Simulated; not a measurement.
# Cs2FeMoS6, r2SCAN: a self-consistent calculation at fixed positions

Program: an electronic-structure code (development build), plane waves with its own PAW datasets. The cell is a slab in vacuum. It was generated, and needn't be a real material.

## Input

Lengths are in Å, energies in eV and positions fractional. Keys for the starting density, mixing and convergence are left out.

```yaml
crystal:
  lattice:
    - [6.70815, 0.0, 0.0]
    - [3.339347, 5.8211, 0.0]
    - [0.0, 0.0, 21.73652179]
  atoms:
    - { symbol: Cs, position: [0.953966, 0.971641, 0.58666542] }
    - { symbol: Cs, position: [0.617239, 0.654464, 0.45932075] }
    - { symbol: Fe, position: [0.343662, 0.227795, 0.53185175] }
    - { symbol: Mo, position: [0.957066, 0.936634, 0.39104693] }
    - { symbol: S, position: [0.920646, 0.451137, 0.60895308] }
    - { symbol: S, position: [0.465347, 0.92031, 0.58688677] }
    - { symbol: S, position: [0.605452, 0.137836, 0.46820236] }
    - { symbol: S, position: [0.122025, 0.669272, 0.46793429] }
    - { symbol: S, position: [0.138654, 0.122255, 0.45863704] }
    - { symbol: S, position: [0.435274, 0.470629, 0.58732535] }
kpoints:
  mp_grid: { grid: [3, 3, 1], shift: [0.5, 0.5, 0.0] }
magnetization:
  spin_polarized: false
scf:
  occupations: { method: fermi_dirac }
  lower_state_search: "off"
hamiltonian:
  pseudopotentials: { kind: paw }
  xc: r2scan
efield:
  axis: 3
  dipole_correction: true
basis:
  ecutwfc: 500
```

## Result

- Free energy: -26255.8900 eV per cell, -2625.5890 eV per atom (its zero depends on the PAW datasets)
- Energy extrapolated to zero smearing: -26255.6272 eV per cell
- Valence electrons: 84
- k-points at the start of the run: 5
- Spin: not polarised

Electrons near each atom are the smooth valence density's integral over a sphere (radii in Å: Cs 1.40, Fe 1.40, Mo 1.40, S 1.32). The spheres may overlap, only waves up to 11 Å⁻¹ are summed, and the values aren't ionic charges.

| Atom | Electrons |
|---|---|
| Cs 1 | 6.73 |
| Cs 2 | 6.74 |
| Fe 3 | 15.89 |
| Mo 4 | 12.32 |
| S 5 | 4.90 |
| S 6 | 5.16 |
| S 7 | 5.36 |
| S 8 | 5.24 |
| S 9 | 5.20 |
| S 10 | 5.04 |

Long-wave Fourier components of the smooth valence density, as its integral over the cell times exp(-iG·r), in electrons:

| h k l | d, Å | Re | Im |
|---|---|---|---|
| 0 0 1 | 21.736 | -74.3 | 2.89 |
| 0 0 2 | 10.868 | 49.6 | -4.70 |
| 0 0 3 | 7.245 | -20.7 | 4.92 |
| 0 1 0 | 5.821 | 14.4 | -6.21 |
| 1 0 0 | 5.819 | 2.41 | -7.56 |
| 1 1 0 | 5.806 | -1.41 | 10.5 |
| 0 1 1 | 5.623 | -6.32 | 0.73 |
| 0 1 -1 | 5.623 | -17.9 | 13.4 |
| 1 0 1 | 5.621 | 3.70 | 1.33 |
| 1 0 -1 | 5.621 | -2.94 | 15.2 |
| 1 1 1 | 5.609 | 6.49 | -16.4 |
| 1 1 -1 | 5.609 | 0.05 | -2.31 |
| 0 0 4 | 5.434 | -1.69 | -3.82 |
| 0 1 2 | 5.131 | -3.58 | -0.07 |

This state isn't known to be the ground state.
